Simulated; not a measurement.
# Bi2O2Br2, r2SCAN: a self-consistent calculation at fixed positions

Program: an electronic-structure code (development build), plane waves with its own PAW datasets. The cell is a slab in vacuum. It was generated, and needn't be a real material.

## Input

Lengths are in Å, energies in eV and positions fractional. Keys for the starting density, mixing and convergence are left out.

```yaml
crystal:
  lattice:
    - [9.158847, 0.0, 0.0]
    - [-0.183057, -4.035533, 0.0]
    - [0.0, 0.0, 19.72400833]
  atoms:
    - { symbol: Bi, position: [0.869391, 0.009992, 0.43094689] }
    - { symbol: Bi, position: [0.213355, 0.509192, 0.45610246] }
    - { symbol: O, position: [0.076129, 0.022471, 0.48575357] }
    - { symbol: O, position: [0.175783, 0.571886, 0.56905311] }
    - { symbol: Br, position: [0.455322, 0.046101, 0.51124294] }
    - { symbol: Br, position: [0.792221, 0.558827, 0.54392368] }
kpoints:
  mp_grid: { grid: [2, 5, 1], shift: [0.0, 0.0, 0.0] }
magnetization:
  spin_polarized: false
scf:
  occupations: { method: fermi_dirac }
  lower_state_search: "off"
hamiltonian:
  pseudopotentials: { kind: paw }
  xc: r2scan
efield:
  axis: 3
  dipole_correction: true
basis:
  ecutwfc: 500
```

## Result

- Free energy: -31539.4950 eV per cell, -5256.5825 eV per atom (its zero depends on the PAW datasets)
- Energy extrapolated to zero smearing: -31539.3879 eV per cell
- Valence electrons: 56
- k-points at the start of the run: 6
- Spin: not polarised

Electrons near each atom are the smooth valence density's integral over a sphere (radii in Å: Bi 1.40, O 0.95, Br 1.40). The spheres may overlap, only waves up to 11 Å⁻¹ are summed, and the values aren't ionic charges.

| Atom | Electrons |
|---|---|
| Bi 1 | 12.60 |
| Bi 2 | 12.54 |
| O 3 | 5.51 |
| O 4 | 5.28 |
| Br 5 | 5.94 |
| Br 6 | 5.90 |

Long-wave Fourier components of the smooth valence density, as the integral over the cell of the density times exp(-iG·r), in electrons:

| h k l | d, Å | Re | Im |
|---|---|---|---|
| 0 0 1 | 19.724 | -52.3 | -5.62 |
| 0 0 2 | 9.862 | 42.3 | 9.88 |
| 1 0 0 | 9.149 | 15.8 | -6.97 |
| 1 0 1 | 8.300 | -13.2 | 3.10 |
| 1 0 -1 | 8.300 | -15.4 | 11.0 |
| 1 0 2 | 6.707 | 8.95 | -0.20 |
| 1 0 -2 | 6.707 | 11.8 | -14.2 |
| 0 0 3 | 6.575 | -28.7 | -12.0 |
| 1 0 3 | 5.339 | -4.57 | -1.46 |
| 1 0 -3 | 5.339 | -5.81 | 15.6 |
| 0 0 4 | 4.931 | 14.5 | 12.0 |
| 2 0 0 | 4.575 | -10.4 | 2.34 |
| 2 0 1 | 4.456 | 13.2 | -1.20 |
| 2 0 -1 | 4.456 | 5.64 | -2.24 |

This state isn't known to be the ground state.
